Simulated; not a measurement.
# AgAlSe2, r2SCAN0: a self-consistent calculation at fixed positions

Program: an electronic-structure code (development build), plane waves with its own PAW datasets. The cell is a known structure type with other elements put in, at an estimated volume. It was generated, and needn't be a real material.

## Input

Lengths are in Å, energies in eV and positions fractional. Keys for the starting density, mixing and convergence are left out.

```yaml
crystal:
  lattice:
    - [3.690454, 0.0, 0.0]
    - [-1.845227, 3.196028, 0.0]
    - [0.0, 0.0, 7.212201]
  atoms:
    - { symbol: Ag, position: [0.3333, 0.6667, 0.545] }
    - { symbol: Al, position: [0.0, 0.0, 0.0] }
    - { symbol: Se, position: [0.3333, 0.6667, 0.186] }
    - { symbol: Se, position: [0.6667, 0.3333, 0.814] }
kpoints:
  mp_grid: { grid: [3, 3, 2], shift: [0, 0, 0] }
magnetization:
  spin_polarized: false
scf:
  occupations: { method: gaussian, width: 0.0498 }
hamiltonian:
  pseudopotentials: { kind: paw }
  xc: r2scan0
basis:
  ecutwfc: 500
```

## Result

The hybrid ran on the mesh above. Its free energy and density were then corrected to a 6×6×3 mesh, by adding the change that an r2SCAN run showed between the two meshes.

- Free energy: -19101.2122 eV per cell, -4775.3031 eV per atom (its zero depends on the PAW datasets)
- Valence electrons: 54
- k-points at the start of the run: 8
- Spin: not polarised

Electrons near each atom are the smooth valence density's integral over a sphere (radii in Å: Ag 1.40, Al 1.40, Se 1.40). The spheres may overlap, only waves up to 11 Å⁻¹ are summed, and the values aren't ionic charges.

| Atom | Electrons |
|---|---|
| Ag 1 | 17.90 |
| Al 2 | 2.19 |
| Se 3 | 15.23 |
| Se 4 | 15.25 |

Long-wave Fourier components of the smooth valence density, as the integral over the cell of the density times exp(-iG·r), in electrons:

| h k l | d, Å | Re | Im |
|---|---|---|---|
| 0 0 1 | 7.212 | -3.01 | 4.84 |
| 0 0 2 | 3.606 | -4.04 | -7.62 |
| 1 0 0 | 3.196 | -17.4 | -11.5 |
| 0 1 0 | 3.196 | -17.4 | 11.5 |
| 1 -1 0 | 3.196 | -17.4 | 11.4 |
| 1 0 1 | 2.922 | -12.0 | 8.60 |
| 1 0 -1 | 2.922 | 16.3 | 12.1 |
| 0 1 1 | 2.922 | 16.3 | -12.1 |
| 0 1 -1 | 2.922 | -12.0 | -8.60 |
| 1 -1 1 | 2.922 | 16.3 | -12.1 |
| 1 -1 -1 | 2.922 | -12.0 | -8.59 |
| 0 0 3 | 2.404 | -24.2 | 7.83 |
| 0 1 2 | 2.392 | 18.3 | 10.5 |
| 0 1 -2 | 2.392 | -14.4 | 4.87 |

This state isn't known to be the ground state.
